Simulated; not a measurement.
# BaPt2, r2SCAN: a self-consistent calculation at fixed positions

Program: an electronic-structure code (development build), plane waves with its own PAW datasets. The cell is disordered. It was generated, and needn't be a real material.

## Input

Lengths are in Å, energies in eV and positions fractional. Keys for the starting density, mixing and convergence are left out.

```yaml
crystal:
  lattice:
    - [4.555714, -0.652076, 0.112646]
    - [0.033832, 4.098334, 0.358645]
    - [0.036434, 0.392466, 3.36136]
  atoms:
    - { symbol: Ba, position: [0.888749, 0.713533, 0.619349] }
    - { symbol: Pt, position: [0.401674, 0.701137, 0.148314] }
    - { symbol: Pt, position: [0.202656, 0.200759, 0.978211] }
kpoints:
  mp_grid: { grid: [4, 5, 5], shift: [0.0, 0.0, 0.5] }
magnetization:
  spin_polarized: false
scf:
  occupations: { method: fermi_dirac, width: 0.0143 }
  lower_state_search: "off"
hamiltonian:
  pseudopotentials: { kind: paw }
  xc: r2scan
basis:
  ecutwfc: 500
```

## Result

- Free energy: -31036.1954 eV per cell, -10345.3985 eV per atom (its zero depends on the PAW datasets)
- Energy extrapolated to zero smearing: -31036.1951 eV per cell
- Valence electrons: 46
- k-points at the start of the run: 51
- Spin: not polarised

Electrons near each atom are the smooth valence density's integral over a sphere (radii in Å: Ba 1.40, Pt 1.40). The spheres may overlap, only waves up to 11 Å⁻¹ are summed, and the values aren't ionic charges.

| Atom | Electrons |
|---|---|
| Ba 1 | 7.75 |
| Pt 2 | 17.56 |
| Pt 3 | 17.51 |

Long-wave Fourier components of the smooth valence density, as the integral over the cell of the density times exp(-iG·r), in electrons:

| h k l | d, Å | Re | Im |
|---|---|---|---|
| 1 0 0 | 4.559 | -2.90 | -18.2 |
| 0 1 0 | 3.991 | -1.12 | 5.14 |
| 0 0 1 | 3.311 | 15.8 | -5.14 |
| 1 -1 0 | 3.231 | 9.90 | 7.52 |
| 0 1 1 | 2.854 | 9.04 | -3.66 |
| 1 1 0 | 2.817 | -2.61 | -10.3 |
| 1 0 1 | 2.740 | -8.11 | -5.83 |
| 1 0 -1 | 2.622 | 1.04 | -21.2 |
| 1 -1 -1 | 2.485 | -1.69 | 2.36 |
| 1 1 1 | 2.358 | -5.76 | -15.9 |
| 0 1 -1 | 2.323 | -4.76 | -6.31 |
| 2 0 0 | 2.280 | -3.66 | 4.58 |
| 1 -1 1 | 2.171 | 11.9 | 8.25 |
| 2 -1 0 | 2.108 | 8.76 | -11.3 |

This state isn't known to be the ground state.
